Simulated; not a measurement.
# Si2Hg4, r2SCAN: a self-consistent calculation at fixed positions

Program: an electronic-structure code (development build), plane waves with its own PAW datasets. The cell is a known structure type with other elements put in, at an estimated volume. It was generated, and needn't be a real material.

## Input

Lengths are in Å, energies in eV and positions fractional. Keys for the starting density, mixing and convergence are left out.

```yaml
crystal:
  lattice:
    - [0.0, 0.0, 5.92716]
    - [4.897428, -3.038036, 2.96358]
    - [4.897428, 3.038036, -2.96358]
  atoms:
    - { symbol: Si, position: [0.25, 0.0, 0.0] }
    - { symbol: Si, position: [0.75, 0.0, 0.0] }
    - { symbol: Hg, position: [0.21163, 0.91179, 0.33505] }
    - { symbol: Hg, position: [0.78837, 0.08821, 0.66495] }
    - { symbol: Hg, position: [0.28837, 0.33505, 0.91179] }
    - { symbol: Hg, position: [0.71163, 0.66495, 0.08821] }
kpoints:
  mp_grid: { grid: [4, 4, 4], shift: [0.0, 0.5, 0.5] }
magnetization:
  spin_polarized: false
scf:
  occupations: { method: fermi_dirac }
  lower_state_search: "off"
hamiltonian:
  pseudopotentials: { kind: paw }
  xc: r2scan
basis:
  ecutwfc: 500
```

## Result

- Free energy: -56581.9889 eV per cell, -9430.3315 eV per atom (its zero depends on the PAW datasets)
- Energy extrapolated to zero smearing: -56581.9291 eV per cell
- Valence electrons: 88
- k-points at the start of the run: 17
- Spin: not polarised

Electrons near each atom are the smooth valence density's integral over a sphere (radii in Å: Si 1.40, Hg 1.40). The spheres may overlap, only waves up to 11 Å⁻¹ are summed, and the values aren't ionic charges.

| Atom | Electrons |
|---|---|
| Si 1 | 4.01 |
| Si 2 | 4.01 |
| Hg 3 | 18.79 |
| Hg 4 | 18.79 |
| Hg 5 | 18.79 |
| Hg 6 | 18.79 |

Long-wave Fourier components of the smooth valence density, as its integral over the cell times exp(-iG·r), in electrons:

| h k l | d, Å | Re | Im |
|---|---|---|---|
| 0 0 1 | 5.163 | 16.6 | 0.00 |
| 0 1 0 | 5.163 | 16.6 | 0.00 |
| 0 1 1 | 4.897 | 6.22 | 0.00 |
| 1 1 1 | 3.207 | -51.0 | 0.00 |
| 1 -1 -1 | 3.207 | 51.0 | 0.00 |
| 1 0 -2 | 3.207 | -51.0 | 0.00 |
| 1 2 0 | 3.207 | 51.0 | 0.00 |
| 0 1 -1 | 3.038 | -42.5 | 0.00 |
| 2 1 -1 | 2.964 | 47.0 | 0.00 |
| 0 1 2 | 2.876 | -6.14 | 0.00 |
| 0 2 1 | 2.876 | -6.14 | 0.00 |
| 1 0 1 | 2.606 | -14.4 | 0.00 |
| 1 -1 0 | 2.606 | 14.4 | 0.00 |
| 1 1 -2 | 2.606 | -14.4 | 0.00 |

This state isn't known to be the ground state.
